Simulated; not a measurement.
# PRb, r2SCAN: a self-consistent calculation at fixed positions

Program: an electronic-structure code (development build), plane waves with its own PAW datasets. The system is an isolated atom, molecule or cluster in a periodic box.

## Input

Lengths are in Å, energies in eV and positions fractional. Keys for the starting density, mixing and convergence are left out.

```yaml
crystal:
  lattice:
    - [12.605146, 0.0, 0.0]
    - [0.0, 12.605146, 0.0]
    - [0.0, 0.0, 12.605146]
  atoms:
    - { symbol: P, position: [0.5, 0.5, 0.369305931], spin: 1.0 }
    - { symbol: Rb, position: [0.5, 0.5, 0.630694069], spin: 1.0 }
kpoints:
  mp_grid: { grid: [1, 1, 1], shift: [0.0, 0.0, 0.0] }
magnetization:
  spin_polarized: true
scf:
  occupations: { method: fermi_dirac, width: 0.0167 }
hamiltonian:
  pseudopotentials: { kind: paw }
  xc: r2scan
basis:
  ecutwfc: 500
```

## Result

- Free energy: -4034.4502 eV per cell, -2017.2251 eV per atom (its zero depends on the PAW datasets)
- Energy extrapolated to zero smearing: -4034.4502 eV per cell
- Valence electrons: 14
- k-points at the start of the run: 1
- Spin: collinear
- Total spin moment of the cell: about 2.0 μB

Electrons near each atom are the smooth valence density's integral over a sphere (radii in Å: P 1.39, Rb 1.40). The spheres may overlap, only waves up to 11 Å⁻¹ are summed, and the values aren't ionic charges. The spin moments are the program's own, from other spheres that don't overlap.

| Atom | Electrons | Spin moment, μB |
|---|---|---|
| P 1 | 3.93 | 1.40 |
| Rb 2 | 7.45 | 0.00 |

Long-wave Fourier components of the smooth valence density, as its integral over the cell times exp(-iG·r), in electrons:

| h k l | d, Å | Re | Im |
|---|---|---|---|
| 0 0 1 | 12.605 | -9.05 | 1.97 |
| 0 1 0 | 12.605 | -13.3 | 0.00 |
| 1 0 0 | 12.605 | -13.3 | 0.00 |
| 0 1 1 | 8.913 | 8.59 | -2.01 |
| 0 1 -1 | 8.913 | 8.59 | 2.01 |
| 1 0 1 | 8.913 | 8.59 | -2.01 |
| 1 0 -1 | 8.913 | 8.59 | 2.01 |
| 1 1 0 | 8.913 | 12.6 | 0.00 |
| 1 -1 0 | 8.913 | 12.6 | 0.00 |
| 1 1 1 | 7.278 | -8.15 | 2.04 |
| 1 1 -1 | 7.278 | -8.15 | -2.04 |
| 1 -1 1 | 7.278 | -8.15 | 2.04 |
| 1 -1 -1 | 7.278 | -8.15 | -2.04 |
| 0 0 2 | 6.303 | -0.66 | -2.85 |

This state isn't known to be the ground state.
